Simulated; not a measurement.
# O8Ag2La2Ti2, a composed functional: a self-consistent calculation at fixed positions

Program: an electronic-structure code (development build), plane waves with its own PAW datasets. The cell is disordered. It was generated, and needn't be a real material.

## Input

Lengths are in Å, energies in eV and positions fractional. Keys for the starting density, mixing and convergence are left out.

```yaml
crystal:
  lattice:
    - [7.045061, 1.104822, 0.109254]
    - [0.382779, 4.780595, -3.458269]
    - [-0.462944, 0.949492, 4.957224]
  atoms:
    - { symbol: O, position: [0.401459, 0.806431, 0.466835] }
    - { symbol: O, position: [0.589162, 0.305242, 0.2088] }
    - { symbol: O, position: [0.654913, 0.354599, 0.927099] }
    - { symbol: O, position: [0.915925, 0.427729, 0.214349] }
    - { symbol: Ag, position: [0.436802, 0.186619, 0.552699] }
    - { symbol: Ag, position: [0.249464, 0.28113, 0.137795] }
    - { symbol: La, position: [0.944321, 0.954055, 0.947572] }
    - { symbol: La, position: [0.015348, 0.327924, 0.644277] }
    - { symbol: Ti, position: [0.597002, 0.603211, 0.688146] }
    - { symbol: Ti, position: [0.742967, 0.813459, 0.359624] }
    - { symbol: O, position: [0.326241, 0.891689, 0.821165] }
    - { symbol: O, position: [0.385945, 0.497978, 0.98045] }
    - { symbol: O, position: [0.199076, 0.890176, 0.323564] }
    - { symbol: O, position: [0.463066, 0.774934, 0.137286] }
kpoints:
  mp_grid: { grid: [3, 4, 4], shift: [0.0, 0.5, 0.0] }
magnetization:
  spin_polarized: false
scf:
  occupations: { method: gaussian, width: 0.0295 }
  lower_state_search: "off"
hamiltonian:
  pseudopotentials: { kind: paw }
  xc: { exchange: rpw86, correlation: lyp }
basis:
  ecutwfc: 420
```

## Result

- Free energy: -37484.7338 eV per cell, -2677.4810 eV per atom (its zero depends on the PAW datasets)
- Energy extrapolated to zero smearing: -37484.7318 eV per cell
- Valence electrons: 132
- k-points at the start of the run: 24
- Spin: not polarised

Electrons near each atom are the smooth valence density's integral over a sphere (radii in Å: O 0.95, Ag 1.40, La 1.40, Ti 1.40). The spheres may overlap, only waves up to 11 Å⁻¹ are summed, and the values aren't ionic charges.

| Atom | Electrons |
|---|---|
| O 1 | 5.57 |
| O 2 | 5.48 |
| O 3 | 5.53 |
| O 4 | 5.60 |
| Ag 5 | 18.30 |
| Ag 6 | 18.22 |
| La 7 | 8.33 |
| La 8 | 8.34 |
| Ti 9 | 10.85 |
| Ti 10 | 10.82 |
| O 11 | 5.55 |
| O 12 | 5.56 |
| O 13 | 5.52 |
| O 14 | 5.58 |

Long-wave Fourier components of the smooth valence density, as its integral over the cell times exp(-iG·r), in electrons:

| h k l | d, Å | Re | Im |
|---|---|---|---|
| 1 0 0 | 7.011 | -26.5 | -13.4 |
| 0 1 0 | 5.263 | -1.52 | -15.2 |
| 1 1 0 | 4.622 | -13.1 | -9.50 |
| 0 0 1 | 4.582 | -1.14 | -10.4 |
| 0 1 -1 | 4.543 | -8.10 | -3.07 |
| 1 1 -1 | 4.039 | 9.92 | -10.6 |
| 1 0 1 | 3.897 | 4.42 | -10.8 |
| 1 -1 0 | 3.890 | 18.2 | -8.29 |
| 1 0 -1 | 3.776 | 15.4 | 0.19 |
| 1 -1 1 | 3.621 | 13.2 | 6.01 |
| 2 0 0 | 3.506 | 1.64 | 11.6 |
| 2 1 0 | 3.191 | -3.68 | 6.18 |
| 2 1 -1 | 2.951 | -1.51 | 12.9 |
| 0 1 1 | 2.898 | -12.5 | -6.97 |

This state isn't known to be the ground state.
